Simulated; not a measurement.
# Nd2Ni2O6, PBE: a self-consistent calculation at fixed positions

Program: an electronic-structure code (development build), plane waves with its own PAW datasets. The cell is a known structure type with other elements put in, then strained and with its atoms displaced. It was generated, and needn't be a real material.

## Input

Lengths are in Å, energies in eV and positions fractional. Keys for the starting density, mixing and convergence are left out.

```yaml
crystal:
  lattice:
    - [2.713628, 1.564476, 4.356239]
    - [-2.565497, 1.548181, 4.269621]
    - [0.059953, -3.240148, 4.35889]
  atoms:
    - { symbol: Nd, position: [0.24729, 0.251618, 0.267187] }
    - { symbol: Nd, position: [0.755956, 0.753642, 0.76556] }
    - { symbol: Ni, position: [0.989077, 0.012906, 0.006274] }
    - { symbol: Ni, position: [0.476268, 0.508784, 0.519991] }
    - { symbol: O, position: [0.774565, 0.700066, 0.258505] }
    - { symbol: O, position: [0.259889, 0.786654, 0.693916] }
    - { symbol: O, position: [0.691997, 0.27359, 0.769759] }
    - { symbol: O, position: [0.195978, 0.314666, 0.744798] }
    - { symbol: O, position: [0.730255, 0.213878, 0.296527] }
    - { symbol: O, position: [0.258435, 0.77661, 0.208999] }
kpoints:
  mp_grid: { grid: [4, 4, 4], shift: [0.0, 0.0, 0.5] }
magnetization:
  spin_polarized: false
scf:
  occupations: { method: fermi_dirac }
  lower_state_search: "off"
hamiltonian:
  pseudopotentials: { kind: paw }
  xc: pbe
basis:
  ecutwfc: 420
```

## Result

- Free energy: -29747.7871 eV per cell, -2974.7787 eV per atom (its zero depends on the PAW datasets)
- Energy extrapolated to zero smearing: -29747.1981 eV per cell
- Valence electrons: 100
- k-points at the start of the run: 32
- Spin: not polarised

Electrons near each atom are the smooth valence density's integral over a sphere (radii in Å: Nd 1.40, Ni 1.38, O 0.95). The spheres may overlap, only waves up to 11 Å⁻¹ are summed, and the values aren't ionic charges.

| Atom | Electrons |
|---|---|
| Nd 1 | 11.41 |
| Nd 2 | 11.42 |
| Ni 3 | 18.58 |
| Ni 4 | 19.50 |
| O 5 | 5.66 |
| O 6 | 5.76 |
| O 7 | 5.70 |
| O 8 | 5.71 |
| O 9 | 5.67 |
| O 10 | 5.68 |

Long-wave Fourier components of the smooth valence density, as the integral over the cell of the density times exp(-iG·r), in electrons:

| h k l | d, Å | Re | Im |
|---|---|---|---|
| 0 0 1 | 4.527 | -1.78 | 1.35 |
| 1 0 0 | 4.393 | 0.11 | -1.34 |
| 1 1 1 | 4.326 | -1.53 | -0.29 |
| 0 1 0 | 4.294 | -1.09 | -0.24 |
| 1 0 1 | 3.828 | 22.5 | 1.88 |
| 1 1 0 | 3.821 | 22.2 | 1.46 |
| 0 1 1 | 3.739 | 22.0 | -4.15 |
| 1 0 -1 | 2.742 | 28.5 | 5.78 |
| 0 1 -1 | 2.727 | 28.4 | 3.25 |
| 1 1 2 | 2.712 | 28.7 | -7.39 |
| 2 1 1 | 2.682 | 28.7 | -1.93 |
| 1 -1 0 | 2.639 | 26.6 | 2.69 |
| 1 2 1 | 2.607 | 28.3 | -5.43 |
| 1 1 -1 | 2.350 | 0.31 | -2.36 |

This state isn't known to be the ground state. Spin polarisation was switched off, and a magnetic state may lie much lower.
